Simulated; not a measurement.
# Ca4O6Cl2Mn2, a composed functional: a self-consistent calculation at fixed positions

Program: an electronic-structure code (development build), plane waves with its own PAW datasets. The cell is a known structure type with other elements put in, at an estimated volume. It was generated, and needn't be a real material.

## Input

Lengths are in Å, energies in eV and positions fractional. Keys for the starting density, mixing and convergence are left out.

```yaml
crystal:
  lattice:
    - [3.769182, 0.0, 0.0]
    - [0.0, 3.769182, 0.0]
    - [0.0, 0.0, 14.459014]
  atoms:
    - { symbol: Ca, position: [0.25, 0.25, 0.34372] }
    - { symbol: Ca, position: [0.75, 0.75, 0.65628] }
    - { symbol: O, position: [0.75, 0.25, 0.2311] }
    - { symbol: O, position: [0.25, 0.75, 0.2311] }
    - { symbol: O, position: [0.25, 0.75, 0.7689] }
    - { symbol: O, position: [0.75, 0.25, 0.7689] }
    - { symbol: Cl, position: [0.75, 0.75, 0.4264] }
    - { symbol: Cl, position: [0.25, 0.25, 0.5736] }
    - { symbol: O, position: [0.75, 0.75, 0.0734] }
    - { symbol: O, position: [0.25, 0.25, 0.9266] }
    - { symbol: Ca, position: [0.25, 0.25, 0.09083] }
    - { symbol: Ca, position: [0.75, 0.75, 0.90917] }
    - { symbol: Mn, position: [0.75, 0.75, 0.2103] }
    - { symbol: Mn, position: [0.25, 0.25, 0.7897] }
kpoints:
  mp_grid: { grid: [5, 5, 2], shift: [0.5, 0.5, 0.5] }
magnetization:
  spin_polarized: false
scf:
  occupations: { method: methfessel_paxton, width: 0.1398 }
  lower_state_search: "off"
hamiltonian:
  pseudopotentials: { kind: paw }
  xc:
    exchange: { pbe: { weight: 1.0, kappa: 0.854, mu: 0.1992 } }
    correlation: lda
basis:
  ecutwfc: 420
```

## Result

- Free energy: -20817.9725 eV per cell, -1486.9980 eV per atom (its zero depends on the PAW datasets)
- Energy extrapolated to zero smearing: -20817.9800 eV per cell
- Valence electrons: 120
- k-points at the start of the run: 6
- Spin: not polarised

Electrons near each atom are the smooth valence density's integral over a sphere (radii in Å: Ca 1.40, O 0.95, Cl 1.28, Mn 1.40). The spheres may overlap, only waves up to 11 Å⁻¹ are summed, and the values aren't ionic charges.

| Atom | Electrons |
|---|---|
| Ca 1 | 8.45 |
| Ca 2 | 8.45 |
| O 3 | 5.74 |
| O 4 | 5.74 |
| O 5 | 5.74 |
| O 6 | 5.74 |
| Cl 7 | 6.30 |
| Cl 8 | 6.30 |
| O 9 | 5.64 |
| O 10 | 5.64 |
| Ca 11 | 8.40 |
| Ca 12 | 8.40 |
| Mn 13 | 15.50 |
| Mn 14 | 15.50 |

Long-wave Fourier components of the smooth valence density, as its integral over the cell times exp(-iG·r), in electrons:

| h k l | d, Å | Re | Im |
|---|---|---|---|
| 0 0 1 | 14.459 | 14.1 | 0.00 |
| 0 0 2 | 7.229 | -31.7 | 0.00 |
| 0 0 3 | 4.820 | -12.1 | 0.00 |
| 0 1 1 | 3.647 | 12.8 | 0.00 |
| 0 1 -1 | 3.647 | -12.8 | 0.00 |
| 1 0 1 | 3.647 | 12.8 | 0.00 |
| 1 0 -1 | 3.647 | -12.8 | 0.00 |
| 0 0 4 | 3.615 | 7.53 | 0.00 |
| 0 1 2 | 3.342 | 11.9 | 0.00 |
| 0 1 -2 | 3.342 | -11.9 | 0.00 |
| 1 0 2 | 3.342 | 11.9 | 0.00 |
| 1 0 -2 | 3.342 | -11.9 | 0.00 |
| 0 1 3 | 2.969 | -12.3 | 0.00 |
| 0 1 -3 | 2.969 | 12.3 | 0.00 |

This state isn't known to be the ground state.
